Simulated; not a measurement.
# Np2N4, PBE +U with spin-orbit coupling: a self-consistent calculation at fixed positions

Program: an electronic-structure code (development build), plane waves with its own PAW datasets. The cell matches entry 4117452 of the Crystallography Open Database, at 1.038 times its volume per atom.

## Input

Lengths are in Å, energies in eV and positions fractional. Keys for the starting density, mixing and convergence are left out.

```yaml
crystal:
  lattice:
    - [2.69465797, 2.69465797, 5.38931593]
    - [-2.69465797, 2.69465797, 0.0]
    - [2.69465797, 2.69465797, 0.0]
  atoms:
    - { symbol: Np, position: [0.0, 0.0, 0.0], spin: 3, spin_axis: [1.0, 0.0, 0.0] }
    - { symbol: Np, position: [0.5, 0.5, 0.0], spin: 3, spin_axis: [-0.5, 0.86602, 0.0] }
    - { symbol: "N", position: [0.25, 0.0, 0.25] }
    - { symbol: "N", position: [0.75, 0.5, 0.25] }
    - { symbol: "N", position: [0.25, 0.5, 0.75] }
    - { symbol: "N", position: [0.75, 0.0, 0.75] }
kpoints:
  mp_grid: { grid: [4, 5, 6], shift: [0.5, 0.0, 0.0] }
magnetization:
  noncollinear: true
  spin_orbit: true
scf:
  occupations: { method: fermi_dirac, width: 0.0142 }
hamiltonian:
  pseudopotentials: { kind: paw_fr }
  xc: pbe
  hubbard:
    projectors: all-electron-ortho-atomic
    sites: [{ species: Np, l: f, u_eff: 7.46 }]
basis:
  ecutwfc: 420
```

## Result

- Free energy: -30842.9995 eV per cell, -5140.4999 eV per atom (its zero depends on the PAW datasets)
- Energy extrapolated to zero smearing: -30842.9983 eV per cell
- Valence electrons: 50
- k-points at the start of the run: 60
- Spin: spinor wavefunctions
- Total spin moment of the cell: about (1.3, -1.3, 1.3) μB

Electrons near each atom are the smooth valence density's integral over a sphere (radii in Å: Np 1.40, N 1.02). The spheres may overlap, only waves up to 11 Å⁻¹ are summed, and the values aren't ionic charges. The spin moments are the program's own, under a smooth weight round each atom that overlaps its neighbours', so an atom can show some of a neighbour's spin and they needn't add up to the total.

| Atom | Electrons | Spin moment (x, y, z), μB |
|---|---|---|
| Np 1 | 12.21 | 1.00, -0.87, 0.92 |
| Np 2 | 12.21 | 0.83, -1.04, 0.90 |
| N 3 | 4.85 | -0.15, 0.15, -0.14 |
| N 4 | 4.85 | -0.14, 0.16, -0.14 |
| N 5 | 4.85 | -0.14, 0.16, -0.14 |
| N 6 | 4.85 | -0.15, 0.15, -0.14 |

Eigenvalues of the Hubbard occupation matrices (spin and orbital together):

- Np 1 5f: 0.03 0.03 0.03 0.03 0.03 0.03 0.03 0.04 0.04 0.15 0.25 0.96 0.96 0.96
- Np 2 5f: 0.03 0.03 0.03 0.03 0.03 0.03 0.03 0.04 0.04 0.15 0.25 0.96 0.96 0.96

Long-wave Fourier components of the smooth valence density, as the integral over the cell of the density times exp(-iG·r), in electrons:

| h k l | d, Å | Re | Im |
|---|---|---|---|
| 1 1 0 | 3.111 | 13.6 | 0.00 |
| 1 -1 0 | 3.111 | 13.6 | 0.00 |
| 0 0 1 | 3.111 | 13.6 | 0.00 |
| 2 0 1 | 3.111 | 13.6 | 0.00 |
| 1 1 1 | 2.695 | -1.63 | 0.00 |
| 1 -1 1 | 2.695 | -1.63 | 0.00 |
| 2 0 0 | 2.695 | -1.64 | 0.00 |
| 0 2 0 | 1.905 | 12.4 | 0.00 |
| 2 0 2 | 1.905 | 12.3 | 0.00 |
| 1 -1 -1 | 1.905 | 12.4 | 0.00 |
| 3 1 1 | 1.905 | 12.3 | 0.00 |
| 3 -1 1 | 1.905 | 12.4 | 0.00 |
| 1 1 -1 | 1.905 | 12.3 | 0.00 |
| 2 1 2 | 1.704 | 0.02 | 0.00 |

This state isn't known to be the ground state. An open f shell has many self-consistent states, and a run often ends in a higher one.
